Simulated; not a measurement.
# SrFeO3, HSE06: a self-consistent calculation at fixed positions

Program: an electronic-structure code (development build), plane waves with its own PAW datasets. The cell is a known structure type with other elements put in, at an estimated volume. It was generated, and needn't be a real material.

## Input

Lengths are in Å, energies in eV and positions fractional. Keys for the starting density, mixing and convergence are left out.

```yaml
crystal:
  lattice:
    - [3.76577968, 0.0, 0.0]
    - [0.0, 3.76577968, 0.0]
    - [0.0, 0.0, 4.64706395]
  atoms:
    - { symbol: Sr, position: [0.0, 0.0, 0.0] }
    - { symbol: Fe, position: [0.5, 0.5, 0.5674], spin: 4.0 }
    - { symbol: O, position: [0.5, 0.5, 0.2102] }
    - { symbol: O, position: [0.5, 0.0, 0.6915] }
    - { symbol: O, position: [0.0, 0.5, 0.6915] }
kpoints:
  mp_grid: { grid: [3, 3, 2], shift: [0, 0, 0] }
magnetization:
  spin_polarized: true
scf:
  occupations: { method: methfessel_paxton, width: 0.1305 }
hamiltonian:
  pseudopotentials: { kind: paw }
  xc: hse06
basis:
  ecutwfc: 420
```

## Result

The hybrid ran on the mesh above. Its free energy and density were then corrected to a 5×5×4 mesh, by adding the change that a PBE run showed between the two meshes.

- Free energy: -9729.0578 eV per cell, -1945.8116 eV per atom (its zero depends on the PAW datasets)
- Valence electrons: 44
- k-points at the start of the run: 6
- Spin: collinear
- Total spin moment of the cell: about 3.9 μB

Electrons near each atom are the smooth valence density's integral over a sphere (radii in Å: Sr 1.40, Fe 1.40, O 0.95). The spheres may overlap, only waves up to 11 Å⁻¹ are summed, and the values aren't ionic charges. The spin moments are the program's own, from other spheres that don't overlap.

| Atom | Electrons | Spin moment, μB |
|---|---|---|
| Sr 1 | 8.20 | 0.01 |
| Fe 2 | 16.61 | 3.18 |
| O 3 | 5.72 | 0.14 |
| O 4 | 5.72 | 0.03 |
| O 5 | 5.72 | 0.03 |

Long-wave Fourier components of the smooth valence density, as its integral over the cell times exp(-iG·r), in electrons:

| h k l | d, Å | Re | Im |
|---|---|---|---|
| 0 0 1 | 4.647 | -7.86 | 10.4 |
| 0 1 0 | 3.766 | -11.5 | 0.00 |
| 1 0 0 | 3.766 | -11.5 | 0.00 |
| 0 1 1 | 2.926 | 13.5 | -0.12 |
| 0 1 -1 | 2.926 | 13.5 | 0.12 |
| 1 0 1 | 2.926 | 13.5 | -0.12 |
| 1 0 -1 | 2.926 | 13.5 | 0.12 |
| 1 1 0 | 2.663 | 10.1 | 0.00 |
| 1 -1 0 | 2.663 | 10.1 | 0.00 |
| 0 0 2 | 2.324 | 0.84 | -13.7 |
| 1 1 1 | 2.310 | -1.92 | -6.46 |
| 1 1 -1 | 2.310 | -1.92 | 6.46 |
| 1 -1 1 | 2.310 | -1.92 | -6.46 |
| 1 -1 -1 | 2.310 | -1.92 | 6.46 |

This state isn't known to be the ground state. A hybrid can settle in a wrong state on a partly filled d or f shell, so these values are doubtful.
